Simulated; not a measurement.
# Cr8Mn4, PBE: a self-consistent calculation at fixed positions

Program: an electronic-structure code (development build), plane waves with its own PAW datasets. The cell is disordered. It was generated, and needn't be a real material.

## Input

Lengths are in Å, energies in eV and positions fractional. Keys for the starting density, mixing and convergence are left out.

```yaml
crystal:
  lattice:
    - [5.958008, -0.327295, -1.329511]
    - [0.310175, 5.055736, 0.350782]
    - [-0.525078, 0.281143, 5.688624]
  atoms:
    - { symbol: Cr, position: [0.544369, 0.214421, 0.275511] }
    - { symbol: Cr, position: [0.911782, 0.746392, 0.816383] }
    - { symbol: Cr, position: [0.256493, 0.88928, 0.117241] }
    - { symbol: Cr, position: [0.545489, 0.585365, 0.964273] }
    - { symbol: Cr, position: [0.326213, 0.340259, 0.620263] }
    - { symbol: Cr, position: [0.118368, 0.410789, 0.151941] }
    - { symbol: Mn, position: [0.759069, 0.302821, 0.786936] }
    - { symbol: Mn, position: [0.565611, 0.638379, 0.441387] }
    - { symbol: Mn, position: [0.302245, 0.862055, 0.60265] }
    - { symbol: Mn, position: [0.789255, 0.950419, 0.121355] }
    - { symbol: Cr, position: [0.946164, 0.116759, 0.520881] }
    - { symbol: Cr, position: [0.96466, 0.596084, 0.447232] }
kpoints:
  mp_grid: { grid: [3, 4, 4], shift: [0.5, 0.5, 0.5] }
magnetization:
  spin_polarized: false
scf:
  occupations: { method: fermi_dirac }
  lower_state_search: "off"
hamiltonian:
  pseudopotentials: { kind: paw }
  xc: pbe
basis:
  ecutwfc: 420
```

## Result

- Free energy: -42608.3749 eV per cell, -3550.6979 eV per atom (its zero depends on the PAW datasets)
- Energy extrapolated to zero smearing: -42608.0441 eV per cell
- Valence electrons: 172
- k-points at the start of the run: 24
- Spin: not polarised

Electrons near each atom are the smooth valence density's integral over a sphere (radii in Å: Cr 1.40, Mn 1.40). The spheres may overlap, only waves up to 11 Å⁻¹ are summed, and the values aren't ionic charges.

| Atom | Electrons |
|---|---|
| Cr 1 | 13.58 |
| Cr 2 | 13.73 |
| Cr 3 | 13.39 |
| Cr 4 | 13.56 |
| Cr 5 | 13.64 |
| Cr 6 | 13.39 |
| Mn 7 | 14.81 |
| Mn 8 | 14.89 |
| Mn 9 | 14.72 |
| Mn 10 | 14.79 |
| Cr 11 | 13.76 |
| Cr 12 | 13.80 |

Long-wave Fourier components of the smooth valence density, as its integral over the cell times exp(-iG·r), in electrons:

| h k l | d, Å | Re | Im |
|---|---|---|---|
| 1 0 0 | 5.813 | 0.84 | 7.63 |
| 0 0 1 | 5.405 | -11.9 | -3.39 |
| 0 1 0 | 5.043 | -8.11 | 7.98 |
| 1 0 -1 | 4.760 | 3.11 | 4.69 |
| 0 1 1 | 3.919 | 3.18 | -1.34 |
| 1 1 0 | 3.862 | 12.3 | 0.38 |
| 1 -1 0 | 3.759 | 3.68 | -3.41 |
| 1 -1 -1 | 3.607 | -10.5 | -1.13 |
| 0 1 -1 | 3.493 | 5.14 | 12.0 |
| 1 0 1 | 3.460 | -5.52 | 13.6 |
| 1 1 -1 | 3.333 | -8.61 | -5.13 |
| 1 1 1 | 2.981 | 9.53 | 20.4 |
| 2 0 -1 | 2.972 | 8.83 | -1.53 |
| 2 0 0 | 2.907 | 1.17 | 11.9 |

This state isn't known to be the ground state.
